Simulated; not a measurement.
# Fe2Co2As2F2, PBE: a self-consistent calculation at fixed positions

Program: an electronic-structure code (development build), plane waves with its own PAW datasets. The cell is a known structure type with other elements put in, at an estimated volume. It was generated, and needn't be a real material.

## Input

Lengths are in Å, energies in eV and positions fractional. Keys for the starting density, mixing and convergence are left out.

```yaml
crystal:
  lattice:
    - [3.556133, 0.0, 0.0]
    - [0.0, 3.556133, 0.0]
    - [0.0, 0.0, 7.413575]
  atoms:
    - { symbol: Fe, position: [0.25, 0.25, 0.13964] }
    - { symbol: Fe, position: [0.75, 0.75, 0.86036] }
    - { symbol: Co, position: [0.75, 0.25, 0.5] }
    - { symbol: Co, position: [0.25, 0.75, 0.5] }
    - { symbol: As, position: [0.25, 0.25, 0.65602] }
    - { symbol: As, position: [0.75, 0.75, 0.34398] }
    - { symbol: F, position: [0.75, 0.25, 0.0] }
    - { symbol: F, position: [0.25, 0.75, 0.0] }
kpoints:
  mp_grid: { grid: [5, 5, 3], shift: [0.0, 0.0, 0.0] }
magnetization:
  spin_polarized: false
scf:
  occupations: { method: tetrahedron }
  lower_state_search: "off"
hamiltonian:
  pseudopotentials: { kind: paw }
  xc: pbe
basis:
  ecutwfc: 420
```

## Result

- Free energy: -30535.3982 eV per cell, -3816.9248 eV per atom (its zero depends on the PAW datasets)
- Valence electrons: 110
- k-points at the start of the run: 12
- Spin: not polarised

Electrons near each atom are the smooth valence density's integral over a sphere (radii in Å: Fe 1.40, Co 1.39, As 1.40, F 0.96). The spheres may overlap, only waves up to 11 Å⁻¹ are summed, and the values aren't ionic charges.

| Atom | Electrons |
|---|---|
| Fe 1 | 15.55 |
| Fe 2 | 15.55 |
| Co 3 | 18.04 |
| Co 4 | 18.04 |
| As 5 | 15.08 |
| As 6 | 15.08 |
| F 7 | 6.74 |
| F 8 | 6.74 |

Long-wave Fourier components of the smooth valence density, as its integral over the cell times exp(-iG·r), in electrons:

| h k l | d, Å | Re | Im |
|---|---|---|---|
| 0 0 1 | 7.414 | -15.1 | 0.00 |
| 0 0 2 | 3.707 | 26.2 | 0.00 |
| 0 1 1 | 3.206 | -0.82 | 0.00 |
| 0 1 -1 | 3.206 | 0.82 | 0.00 |
| 1 0 1 | 3.206 | -0.82 | 0.00 |
| 1 0 -1 | 3.206 | 0.82 | 0.00 |
| 0 1 2 | 2.566 | -37.0 | 0.00 |
| 0 1 -2 | 2.566 | 37.0 | 0.00 |
| 1 0 2 | 2.566 | -37.0 | 0.00 |
| 1 0 -2 | 2.566 | 37.0 | 0.00 |
| 1 1 0 | 2.515 | -5.62 | 0.00 |
| 1 -1 0 | 2.515 | 5.62 | 0.00 |
| 0 0 3 | 2.471 | -13.6 | 0.00 |
| 1 1 1 | 2.381 | -15.9 | 0.00 |

This state isn't known to be the ground state.
